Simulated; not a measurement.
# Mn2P2Se2, PBE0: a self-consistent calculation at fixed positions

Program: an electronic-structure code (development build), plane waves with its own PAW datasets. The cell is a known structure type with other elements put in, at an estimated volume. It was generated, and needn't be a real material.

## Input

Lengths are in Å, energies in eV and positions fractional. Keys for the starting density, mixing and convergence are left out.

```yaml
crystal:
  lattice:
    - [0.0, 0.0, 4.791323]
    - [3.440689, 0.0, 0.0]
    - [1.720344, 6.127049, -2.395661]
  atoms:
    - { symbol: Mn, position: [0.6188, 0.8812, 0.2376], spin: 4.5 }
    - { symbol: Mn, position: [0.3812, 0.1188, 0.7624], spin: -4.5 }
    - { symbol: P, position: [0.221, 0.5, 0.0] }
    - { symbol: P, position: [0.779, 0.5, 0.0] }
    - { symbol: Se, position: [0.211, 0.789, 0.422] }
    - { symbol: Se, position: [0.789, 0.211, 0.578] }
kpoints:
  mp_grid: { grid: [2, 3, 2], shift: [0, 0, 0] }
magnetization:
  spin_polarized: true
scf:
  occupations: { method: fermi_dirac }
hamiltonian:
  pseudopotentials: { kind: paw }
  xc: pbe0
total_charge: -2
basis:
  ecutwfc: 420
```

## Result

The hybrid ran on the mesh above. Its free energy and density were then corrected to a 4×5×3 mesh, by adding the change that a PBE run showed between the two meshes.

- Free energy: -20226.7448 eV per cell, -3371.1241 eV per atom (its zero depends on the PAW datasets)
- Valence electrons: 74
- k-points at the start of the run: 6
- Spin: collinear
- Total spin moment of the cell: about -7.4 μB

Electrons near each atom are the smooth valence density's integral over a sphere (radii in Å: Mn 1.40, P 1.39, Se 1.40). The spheres may overlap, only waves up to 11 Å⁻¹ are summed, and the values aren't ionic charges. The spin moments are the program's own, from other spheres that don't overlap.

| Atom | Electrons | Spin moment, μB |
|---|---|---|
| Mn 1 | 14.46 | -3.94 |
| Mn 2 | 14.46 | -3.94 |
| P 3 | 5.00 | 0.06 |
| P 4 | 5.00 | 0.06 |
| Se 5 | 15.28 | 0.12 |
| Se 6 | 15.28 | 0.12 |

Long-wave Fourier components of the smooth valence density, as its integral over the cell times exp(-iG·r), in electrons:

| h k l | d, Å | Re | Im |
|---|---|---|---|
| 0 0 1 | 6.127 | -15.5 | 0.00 |
| 1 0 0 | 4.462 | -10.7 | 0.00 |
| 1 0 -1 | 4.462 | -10.7 | 0.00 |
| 0 1 0 | 3.313 | 17.3 | 0.00 |
| 0 1 1 | 3.313 | 17.4 | 0.00 |
| 1 0 1 | 3.108 | -1.21 | 0.00 |
| 1 0 -2 | 3.108 | -1.21 | 0.00 |
| 0 0 2 | 3.063 | -4.70 | 0.00 |
| 1 1 0 | 2.795 | 0.40 | 0.00 |
| 1 -1 -1 | 2.795 | 0.40 | 0.00 |
| 0 1 -1 | 2.631 | -27.6 | 0.00 |
| 0 1 2 | 2.631 | -27.6 | 0.00 |
| 1 1 1 | 2.543 | -18.9 | 0.00 |
| 1 1 -1 | 2.543 | -19.0 | 0.00 |

This state isn't known to be the ground state.
